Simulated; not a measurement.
# Sr4Te2O2, a composed functional: a self-consistent calculation at fixed positions

Program: an electronic-structure code (development build), plane waves with its own PAW datasets. The cell is a known structure type with other elements put in, at an estimated volume. It was generated, and needn't be a real material.

## Input

Lengths are in Å, energies in eV and positions fractional. Keys for the starting density, mixing and convergence are left out.

```yaml
crystal:
  lattice:
    - [4.843165, 0.0, 0.0]
    - [0.0, 4.843165, 0.0]
    - [0.0, 0.0, 9.567292]
  atoms:
    - { symbol: Sr, position: [0.75, 0.75, 0.16449] }
    - { symbol: Sr, position: [0.25, 0.25, 0.83551] }
    - { symbol: Sr, position: [0.25, 0.75, 0.5] }
    - { symbol: Sr, position: [0.75, 0.25, 0.5] }
    - { symbol: Te, position: [0.25, 0.25, 0.20113] }
    - { symbol: Te, position: [0.75, 0.75, 0.79887] }
    - { symbol: O, position: [0.75, 0.75, 0.411] }
    - { symbol: O, position: [0.25, 0.25, 0.589] }
kpoints:
  mp_grid: { grid: [4, 4, 2], shift: [0.5, 0.5, 0.5] }
magnetization:
  spin_polarized: false
scf:
  occupations: { method: methfessel_paxton, width: 0.0102 }
  lower_state_search: "off"
hamiltonian:
  pseudopotentials: { kind: paw }
  xc:
    exchange: { pbe: { weight: 1.0, kappa: 0.918, mu: 0.2258 } }
    correlation: pbe
basis:
  ecutwfc: 420
```

## Result

- Free energy: -29323.8350 eV per cell, -3665.4794 eV per atom (its zero depends on the PAW datasets)
- Energy extrapolated to zero smearing: -29323.8350 eV per cell
- Valence electrons: 84
- k-points at the start of the run: 3
- Spin: not polarised

Electrons near each atom are the smooth valence density's integral over a sphere (radii in Å: Sr 1.40, Te 1.40, O 0.95). The spheres may overlap, only waves up to 11 Å⁻¹ are summed, and the values aren't ionic charges.

| Atom | Electrons |
|---|---|
| Sr 1 | 8.05 |
| Sr 2 | 8.05 |
| Sr 3 | 8.08 |
| Sr 4 | 8.08 |
| Te 5 | 14.19 |
| Te 6 | 14.19 |
| O 7 | 5.63 |
| O 8 | 5.63 |

Long-wave Fourier components of the smooth valence density, as its integral over the cell times exp(-iG·r), in electrons:

| h k l | d, Å | Re | Im |
|---|---|---|---|
| 0 0 1 | 9.567 | -9.78 | 0.00 |
| 0 0 2 | 4.784 | -8.74 | 0.00 |
| 0 1 1 | 4.321 | -6.33 | 0.00 |
| 0 1 -1 | 4.321 | 6.33 | 0.00 |
| 1 0 1 | 4.321 | -6.33 | 0.00 |
| 1 0 -1 | 4.321 | 6.33 | 0.00 |
| 1 1 0 | 3.425 | -31.1 | 0.00 |
| 1 -1 0 | 3.425 | 31.1 | 0.00 |
| 0 1 2 | 3.403 | -11.8 | 0.00 |
| 0 1 -2 | 3.403 | 11.8 | 0.00 |
| 1 0 2 | 3.403 | -11.8 | 0.00 |
| 1 0 -2 | 3.403 | 11.8 | 0.00 |
| 1 1 1 | 3.224 | -13.1 | 0.00 |
| 1 1 -1 | 3.224 | -13.1 | 0.00 |

This state isn't known to be the ground state.
